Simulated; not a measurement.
# Mg2Fe4O8Ge, PBE: a self-consistent calculation at fixed positions

Program: an electronic-structure code (development build), plane waves with its own PAW datasets. The cell is a crystal's, with a point defect. It was generated, and needn't be a real material.

## Input

Lengths are in Å, energies in eV and positions fractional. Keys for the starting density, mixing and convergence are left out.

```yaml
crystal:
  lattice:
    - [0.008965, 4.482033, 4.357205]
    - [4.280681, 0.076971, 4.289199]
    - [4.353537, 4.486882, 0.004116]
  atoms:
    - { symbol: Mg, position: [0.016606, 0.996917, 0.997505] }
    - { symbol: Mg, position: [0.259958, 0.251565, 0.2541] }
    - { symbol: Fe, position: [0.615842, 0.627202, 0.647087] }
    - { symbol: Fe, position: [0.139482, 0.623257, 0.615158] }
    - { symbol: Fe, position: [0.652352, 0.622394, 0.120893] }
    - { symbol: Fe, position: [0.611169, 0.145611, 0.624229] }
    - { symbol: O, position: [0.357139, 0.378138, 0.378192] }
    - { symbol: O, position: [0.3927, 0.87656, 0.859548] }
    - { symbol: O, position: [0.358556, 0.40339, 0.862576] }
    - { symbol: O, position: [0.881145, 0.378988, 0.858071] }
    - { symbol: O, position: [0.879528, 0.379562, 0.372712] }
    - { symbol: O, position: [0.870862, 0.858994, 0.887998] }
    - { symbol: O, position: [0.367954, 0.868514, 0.384228] }
    - { symbol: O, position: [0.87756, 0.906107, 0.364271] }
    - { symbol: Ge, position: [0.945613, 0.128307, 0.289921] }
kpoints:
  mp_grid: { grid: [4, 4, 4], shift: [0.0, 0.5, 0.5] }
magnetization:
  spin_polarized: false
scf:
  occupations: { method: fermi_dirac }
  lower_state_search: "off"
hamiltonian:
  pseudopotentials: { kind: paw }
  xc: pbe
basis:
  ecutwfc: 420
```

## Result

- Free energy: -30589.6417 eV per cell, -2039.3094 eV per atom (its zero depends on the PAW datasets)
- Energy extrapolated to zero smearing: -30589.3822 eV per cell
- Valence electrons: 146
- k-points at the start of the run: 32
- Spin: not polarised

Electrons near each atom are the smooth valence density's integral over a sphere (radii in Å: Mg 1.40, Fe 1.40, O 0.95, Ge 1.40). The spheres may overlap, only waves up to 11 Å⁻¹ are summed, and the values aren't ionic charges.

| Atom | Electrons |
|---|---|
| Mg 1 | 10.50 |
| Mg 2 | 10.54 |
| Fe 3 | 15.50 |
| Fe 4 | 15.62 |
| Fe 5 | 15.57 |
| Fe 6 | 15.88 |
| O 7 | 5.64 |
| O 8 | 5.61 |
| O 9 | 5.58 |
| O 10 | 5.61 |
| O 11 | 5.87 |
| O 12 | 5.59 |
| O 13 | 5.61 |
| O 14 | 6.24 |
| Ge 15 | 16.75 |

Long-wave Fourier components of the smooth valence density, as its integral over the cell times exp(-iG·r), in electrons:

| h k l | d, Å | Re | Im |
|---|---|---|---|
| 1 1 1 | 5.066 | -19.4 | -20.2 |
| 0 0 1 | 5.062 | -13.9 | 1.41 |
| 1 0 0 | 5.054 | -0.27 | 12.6 |
| 0 1 0 | 4.949 | -5.21 | 1.99 |
| 1 0 1 | 4.445 | 4.15 | -11.2 |
| 1 1 0 | 4.320 | 9.75 | -5.23 |
| 0 1 1 | 4.312 | -10.9 | -4.80 |
| 1 1 2 | 3.124 | 8.98 | 11.5 |
| 2 1 1 | 3.124 | 10.1 | -12.9 |
| 1 0 -1 | 3.075 | 9.20 | 16.5 |
| 0 1 -1 | 3.073 | 19.8 | 13.6 |
| 1 -1 0 | 3.066 | 18.2 | 7.84 |
| 1 2 1 | 3.029 | 4.15 | -3.88 |
| 2 1 2 | 2.688 | 6.87 | -19.8 |

This state isn't known to be the ground state.
